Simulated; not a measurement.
# YbNi2Ge2, PBE: a self-consistent calculation at fixed positions

Program: an electronic-structure code (development build), plane waves with its own PAW datasets. The cell is strained, with displaced atoms. It was generated, and needn't be a real material.

## Input

Lengths are in Å, energies in eV and positions fractional. Keys for the starting density, mixing and convergence are left out.

```yaml
crystal:
  lattice:
    - [-0.005308, 4.062045, -0.005505]
    - [4.028861, -0.005308, 0.001031]
    - [2.010523, 2.035065, -4.953441]
  atoms:
    - { symbol: Yb, position: [0.019195, 0.078061, 0.950851] }
    - { symbol: Ni, position: [0.771164, 0.229112, 0.475537] }
    - { symbol: Ni, position: [0.22048, 0.773406, 0.522031] }
    - { symbol: Ge, position: [0.376754, 0.399664, 0.250686] }
    - { symbol: Ge, position: [0.630316, 0.684113, 0.762439] }
kpoints:
  mp_grid: { grid: [5, 5, 4], shift: [0.5, 0.5, 0.5] }
magnetization:
  spin_polarized: false
scf:
  occupations: { method: fermi_dirac }
  lower_state_search: "off"
hamiltonian:
  pseudopotentials: { kind: paw }
  xc: pbe
basis:
  ecutwfc: 420
```

## Result

- Free energy: -34066.7482 eV per cell, -6813.3496 eV per atom (its zero depends on the PAW datasets)
- Energy extrapolated to zero smearing: -34066.6532 eV per cell
- Valence electrons: 88
- k-points at the start of the run: 50
- Spin: not polarised

Electrons near each atom are the smooth valence density's integral over a sphere (radii in Å: Yb 1.40, Ni 1.38, Ge 1.40). The spheres may overlap, only waves up to 11 Å⁻¹ are summed, and the values aren't ionic charges.

| Atom | Electrons |
|---|---|
| Yb 1 | 22.08 |
| Ni 2 | 17.92 |
| Ni 3 | 17.84 |
| Ge 4 | 13.26 |
| Ge 5 | 13.45 |

Long-wave Fourier components of the smooth valence density, as the integral over the cell of the density times exp(-iG·r), in electrons:

| h k l | d, Å | Re | Im |
|---|---|---|---|
| 0 0 1 | 4.951 | -11.6 | 5.94 |
| 1 0 1 | 3.762 | 1.69 | 4.46 |
| 1 0 0 | 3.755 | 7.91 | -1.75 |
| 0 1 0 | 3.732 | 7.27 | -5.18 |
| 0 1 1 | 3.731 | -6.91 | 1.87 |
| 1 -1 0 | 2.864 | 7.62 | 9.39 |
| 1 1 1 | 2.857 | 6.39 | -11.4 |
| 1 0 2 | 2.565 | 20.9 | 5.74 |
| 1 0 -1 | 2.558 | 18.0 | -6.09 |
| 0 1 -1 | 2.554 | 23.3 | -13.5 |
| 0 1 2 | 2.553 | 34.4 | -1.43 |
| 1 -1 1 | 2.482 | 34.4 | 9.84 |
| 1 -1 -1 | 2.477 | 38.6 | 2.10 |
| 1 1 2 | 2.476 | 41.0 | -0.28 |

This state isn't known to be the ground state. Spin polarisation was switched off, and a magnetic state may lie much lower.
